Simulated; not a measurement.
# Pb4As2O6Cl4, r2SCAN: a self-consistent calculation at fixed positions

Program: an electronic-structure code (development build), plane waves with its own PAW datasets. The cell is strained, with displaced atoms. It was generated, and needn't be a real material.

## Input

Lengths are in Å, energies in eV and positions fractional. Keys for the starting density, mixing and convergence are left out.

```yaml
crystal:
  lattice:
    - [6.544101, 0.037904, 0.026378]
    - [0.032671, 5.776808, -0.060864]
    - [-0.076012, -0.103027, 9.372687]
  atoms:
    - { symbol: Pb, position: [0.293682, 0.24235, 0.429983] }
    - { symbol: Pb, position: [0.709942, 0.773795, 0.553402] }
    - { symbol: Pb, position: [0.537532, 0.227348, 0.831257] }
    - { symbol: Pb, position: [0.481329, 0.734231, 0.160886] }
    - { symbol: As, position: [0.769448, 0.263025, 0.315987] }
    - { symbol: As, position: [0.252174, 0.750768, 0.699152] }
    - { symbol: O, position: [0.749247, 0.250664, 0.119539] }
    - { symbol: O, position: [0.251052, 0.748541, 0.887291] }
    - { symbol: O, position: [0.591239, 0.998594, 0.357307] }
    - { symbol: O, position: [0.392482, 0.504395, 0.641104] }
    - { symbol: O, position: [0.410629, 0.998068, 0.638278] }
    - { symbol: O, position: [0.613323, 0.495277, 0.355815] }
    - { symbol: Cl, position: [0.245717, 0.234024, 0.095119] }
    - { symbol: Cl, position: [0.757926, 0.743167, 0.89558] }
    - { symbol: Cl, position: [0.890496, 0.233175, 0.657516] }
    - { symbol: Cl, position: [0.118455, 0.751822, 0.344225] }
kpoints:
  mp_grid: { grid: [3, 3, 2], shift: [0.5, 0.5, 0.5] }
magnetization:
  spin_polarized: false
scf:
  occupations: { method: fermi_dirac, width: 0.1048 }
  lower_state_search: "off"
hamiltonian:
  pseudopotentials: { kind: paw }
  xc: r2scan
basis:
  ecutwfc: 500
```

## Result

- Free energy: -65160.2551 eV per cell, -4072.5159 eV per atom (its zero depends on the PAW datasets)
- Energy extrapolated to zero smearing: -65160.1151 eV per cell
- Valence electrons: 150
- k-points at the start of the run: 9
- Spin: not polarised

Electrons near each atom are the smooth valence density's integral over a sphere (radii in Å: Pb 1.40, As 1.40, O 0.95, Cl 1.28). The spheres may overlap, only waves up to 11 Å⁻¹ are summed, and the values aren't ionic charges.

| Atom | Electrons |
|---|---|
| Pb 1 | 11.75 |
| Pb 2 | 11.79 |
| Pb 3 | 11.72 |
| Pb 4 | 11.70 |
| As 5 | 14.88 |
| As 6 | 15.03 |
| O 7 | 5.50 |
| O 8 | 5.56 |
| O 9 | 5.63 |
| O 10 | 5.69 |
| O 11 | 5.67 |
| O 12 | 5.77 |
| Cl 13 | 6.12 |
| Cl 14 | 6.14 |
| Cl 15 | 6.19 |
| Cl 16 | 6.18 |

Long-wave Fourier components of the smooth valence density, as its integral over the cell times exp(-iG·r), in electrons:

| h k l | d, Å | Re | Im |
|---|---|---|---|
| 0 0 1 | 9.371 | -23.2 | -0.46 |
| 1 0 0 | 6.544 | -36.3 | 1.34 |
| 0 1 0 | 5.776 | 2.66 | 0.13 |
| 1 0 -1 | 5.375 | -16.3 | -0.20 |
| 1 0 1 | 5.355 | 17.4 | -2.21 |
| 0 1 -1 | 4.965 | 16.3 | -2.27 |
| 0 1 1 | 4.870 | -19.5 | 4.41 |
| 0 0 2 | 4.686 | -17.1 | 2.89 |
| 1 1 0 | 4.355 | 14.0 | -1.87 |
| 1 -1 0 | 4.306 | -16.6 | 1.69 |
| 1 1 -1 | 3.978 | 19.0 | -1.02 |
| 1 -1 1 | 3.933 | 0.28 | -4.30 |
| 1 1 1 | 3.921 | -4.76 | -0.38 |
| 1 -1 -1 | 3.893 | -11.7 | 2.07 |

This state isn't known to be the ground state.
